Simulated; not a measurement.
# Cr2K2O4, r2SCAN +U with spin-orbit coupling: a self-consistent calculation at fixed positions

Program: an electronic-structure code (development build), plane waves with its own PAW datasets. The cell is a known structure type with other elements put in, at an estimated volume. It was generated, and needn't be a real material.

## Input

Lengths are in Å, energies in eV and positions fractional. Keys for the starting density, mixing and convergence are left out.

```yaml
crystal:
  lattice:
    - [0.0, 3.894066, 3.894066]
    - [3.894066, 0.0, 3.894066]
    - [3.894066, 3.894066, 0.0]
  atoms:
    - { symbol: Cr, position: [0.125, 0.125, 0.125], spin: 3, spin_axis: [0.70711, 0.70711, 0.0] }
    - { symbol: Cr, position: [0.875, 0.875, 0.875], spin: 3, spin_axis: [0.70711, 0.70711, 0.0] }
    - { symbol: K, position: [0.375, 0.375, 0.375] }
    - { symbol: K, position: [0.625, 0.625, 0.625] }
    - { symbol: O, position: [0.0, 0.0, 0.0] }
    - { symbol: O, position: [0.5, 0.0, 0.0] }
    - { symbol: O, position: [0.0, 0.0, 0.5] }
    - { symbol: O, position: [0.0, 0.5, 0.0] }
kpoints:
  mp_grid: { grid: [4, 4, 4], shift: [0.0, 0.0, 0.0] }
magnetization:
  noncollinear: true
  spin_orbit: true
scf:
  occupations: { method: gaussian, width: 0.0354 }
hamiltonian:
  pseudopotentials: { kind: paw_fr }
  xc: r2scan
  hubbard:
    projectors: all-electron-ortho-atomic
    sites: [{ species: Cr, l: d, u_eff: 5.89 }]
basis:
  ecutwfc: 500
```

## Result

- Free energy: -12113.4326 eV per cell, -1514.1791 eV per atom (its zero depends on the PAW datasets)
- Energy extrapolated to zero smearing: -12113.4325 eV per cell
- Valence electrons: 70
- k-points at the start of the run: 64 (the crystal's symmetry wasn't imposed)
- Spin: spinor wavefunctions
- Total spin moment of the cell: about (4.2, 4.2, 0.0) μB

Electrons near each atom are the smooth valence density's integral over a sphere (radii in Å: Cr 1.40, K 1.40, O 0.95). The spheres may overlap, only waves up to 11 Å⁻¹ are summed, and the values aren't ionic charges. The spin moments are the program's own, under a smooth weight round each atom that overlaps its neighbours', so an atom can show some of a neighbour's spin and they needn't add up to the total.

| Atom | Electrons | Spin moment (x, y, z), μB |
|---|---|---|
| Cr 1 | 16.44 | 1.82, 1.82, 0.00 |
| Cr 2 | 16.44 | 1.82, 1.82, 0.00 |
| K 3 | 7.82 | 0.01, 0.01, 0.00 |
| K 4 | 7.82 | 0.01, 0.01, 0.00 |
| O 5 | 5.99 | 0.47, 0.47, 0.00 |
| O 6 | 5.99 | 0.48, 0.48, 0.00 |
| O 7 | 5.99 | 0.47, 0.47, 0.00 |
| O 8 | 5.99 | 0.48, 0.48, 0.00 |

Eigenvalues of the Hubbard occupation matrices (spin and orbital together):

- Cr 1 3d: 0.12 0.12 0.19 0.20 0.21 0.31 0.43 0.91 0.96 0.97
- Cr 2 3d: 0.12 0.12 0.19 0.20 0.21 0.31 0.43 0.91 0.96 0.97

Long-wave Fourier components of the smooth valence density, as the integral over the cell of the density times exp(-iG·r), in electrons:

| h k l | d, Å | Re | Im |
|---|---|---|---|
| 0 0 1 | 4.497 | 17.7 | -0.04 |
| 0 1 0 | 4.497 | 17.6 | 0.00 |
| 1 0 0 | 4.497 | 17.6 | 0.00 |
| 1 1 1 | 4.497 | -17.7 | 0.04 |
| 1 1 0 | 3.894 | -0.07 | 0.00 |
| 0 1 -1 | 2.753 | 26.7 | 0.03 |
| 1 0 -1 | 2.753 | 26.7 | 0.03 |
| 1 1 2 | 2.753 | -26.7 | 0.05 |
| 1 2 1 | 2.753 | -26.7 | 0.03 |
| 1 -1 0 | 2.753 | 26.8 | 0.00 |
| 2 1 1 | 2.753 | -26.7 | 0.03 |
| 0 1 2 | 2.348 | 2.01 | 0.02 |
| 0 2 1 | 2.348 | 1.97 | 0.06 |
| 1 0 2 | 2.348 | 2.01 | 0.02 |

This state isn't known to be the ground state.
